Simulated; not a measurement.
# I6Tl2Pb2, PBEsol: a self-consistent calculation at fixed positions

Program: an electronic-structure code (development build), plane waves with its own PAW datasets. The cell is strained, with displaced atoms. It was generated, and needn't be a real material.

## Input

Lengths are in Å, energies in eV and positions fractional. Keys for the starting density, mixing and convergence are left out.

```yaml
crystal:
  lattice:
    - [4.510011, -0.002249, 0.013001]
    - [2.258625, -7.368875, -0.148534]
    - [-0.033331, -0.246992, -11.75544]
  atoms:
    - { symbol: I, position: [0.960866, 0.128305, 0.755505] }
    - { symbol: I, position: [0.048392, 0.817222, 0.2532] }
    - { symbol: Tl, position: [0.253502, 0.496233, 0.734086] }
    - { symbol: Tl, position: [0.729052, 0.550377, 0.237679] }
    - { symbol: I, position: [0.599835, 0.694894, 0.935386] }
    - { symbol: I, position: [0.353128, 0.294354, 0.436801] }
    - { symbol: I, position: [0.352334, 0.269008, 0.0716] }
    - { symbol: I, position: [0.636154, 0.731993, 0.566869] }
    - { symbol: Pb, position: [0.030263, 0.006711, 0.993328] }
    - { symbol: Pb, position: [0.054684, 0.967136, 0.514704] }
kpoints:
  mp_grid: { grid: [4, 3, 2], shift: [0.0, 0.5, 0.0] }
magnetization:
  spin_polarized: false
scf:
  occupations: { method: fermi_dirac }
  lower_state_search: "off"
hamiltonian:
  pseudopotentials: { kind: paw }
  xc: pbesol
basis:
  ecutwfc: 420
```

## Result

- Free energy: -90699.8717 eV per cell, -9069.9872 eV per atom (its zero depends on the PAW datasets)
- Energy extrapolated to zero smearing: -90699.8717 eV per cell
- Valence electrons: 156
- k-points at the start of the run: 14
- Spin: not polarised

Electrons near each atom are the smooth valence density's integral over a sphere (radii in Å: I 1.40, Tl 1.40, Pb 1.40). The spheres may overlap, only waves up to 11 Å⁻¹ are summed, and the values aren't ionic charges.

| Atom | Electrons |
|---|---|
| I 1 | 15.12 |
| I 2 | 15.13 |
| Tl 3 | 11.13 |
| Tl 4 | 11.22 |
| I 5 | 15.08 |
| I 6 | 15.05 |
| I 7 | 15.08 |
| I 8 | 15.15 |
| Pb 9 | 11.91 |
| Pb 10 | 11.93 |

Long-wave Fourier components of the smooth valence density, as the integral over the cell of the density times exp(-iG·r), in electrons:

| h k l | d, Å | Re | Im |
|---|---|---|---|
| 0 0 1 | 11.748 | -0.23 | 1.36 |
| 0 1 0 | 7.363 | 5.86 | 7.77 |
| 0 1 1 | 6.360 | 4.06 | 1.09 |
| 0 1 -1 | 6.124 | -4.26 | -8.72 |
| 0 0 2 | 5.874 | 11.6 | -4.52 |
| 0 1 2 | 4.689 | 16.8 | -3.85 |
| 0 1 -2 | 4.500 | 15.3 | -3.04 |
| 1 1 0 | 4.314 | 7.71 | -3.31 |
| 1 0 0 | 4.311 | 7.83 | -9.30 |
| 1 0 -1 | 4.071 | 2.66 | 0.29 |
| 1 1 1 | 4.058 | 18.1 | 0.16 |
| 1 1 -1 | 4.040 | -11.5 | -14.1 |
| 1 0 1 | 4.024 | -4.82 | 2.62 |
| 0 0 3 | 3.916 | -1.05 | 3.78 |

This state isn't known to be the ground state.
